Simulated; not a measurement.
# NdNi2Si2, a composed functional: a self-consistent calculation at fixed positions

Program: an electronic-structure code (development build), plane waves with its own PAW datasets. The cell is a crystal's, with a point defect. It was generated, and needn't be a real material.

## Input

Lengths are in Å, energies in eV and positions fractional. Keys for the starting density, mixing and convergence are left out.

```yaml
crystal:
  lattice:
    - [0.016465, 4.082541, 0.067157]
    - [3.892327, 0.016465, -0.095378]
    - [2.068662, 1.969047, -4.881396]
  atoms:
    - { symbol: Nd, position: [0.996206, 0.990477, 0.993978] }
    - { symbol: Ni, position: [0.742729, 0.253721, 0.512393] }
    - { symbol: Ni, position: [0.241726, 0.732217, 0.497859] }
    - { symbol: Si, position: [0.377384, 0.381203, 0.245198] }
    - { symbol: Si, position: [0.629675, 0.6292, 0.748196] }
kpoints:
  mp_grid: { grid: [5, 5, 4], shift: [0.5, 0.0, 0.0] }
magnetization:
  spin_polarized: false
scf:
  occupations: { method: fermi_dirac, width: 0.1437 }
  lower_state_search: "off"
hamiltonian:
  pseudopotentials: { kind: paw }
  xc: { exchange: { rpbe: 0.61, b88: 0.39 }, correlation: pbe }
basis:
  ecutwfc: 420
```

## Result

- Free energy: -20319.5811 eV per cell, -4063.9162 eV per atom (its zero depends on the PAW datasets)
- Energy extrapolated to zero smearing: -20319.0675 eV per cell
- Valence electrons: 58
- k-points at the start of the run: 51
- Spin: not polarised

Electrons near each atom are the smooth valence density's integral over a sphere (radii in Å: Nd 1.40, Ni 1.38, Si 1.40). The spheres may overlap, only waves up to 11 Å⁻¹ are summed, and the values aren't ionic charges.

| Atom | Electrons |
|---|---|
| Nd 1 | 11.61 |
| Ni 2 | 17.95 |
| Ni 3 | 17.93 |
| Si 4 | 3.68 |
| Si 5 | 3.77 |

Long-wave Fourier components of the smooth valence density, as its integral over the cell times exp(-iG·r), in electrons:

| h k l | d, Å | Re | Im |
|---|---|---|---|
| 0 0 1 | 4.861 | -21.8 | 1.43 |
| 1 0 0 | 3.808 | 5.95 | 0.27 |
| 1 0 1 | 3.719 | 4.24 | 0.49 |
| 0 1 1 | 3.672 | 9.04 | 0.88 |
| 0 1 0 | 3.552 | 3.60 | 0.48 |
| 1 1 1 | 2.829 | -18.5 | -0.95 |
| 1 -1 0 | 2.802 | -18.7 | -0.31 |
| 1 0 -1 | 2.580 | 7.22 | -0.02 |
| 0 1 2 | 2.551 | 1.97 | 0.78 |
| 1 0 2 | 2.498 | 8.00 | 0.47 |
| 1 -1 -1 | 2.490 | 29.3 | 0.54 |
| 1 1 2 | 2.458 | 28.8 | 1.45 |
| 0 1 -1 | 2.433 | 5.86 | 0.11 |
| 1 1 0 | 2.432 | 28.7 | 2.64 |

This state isn't known to be the ground state.
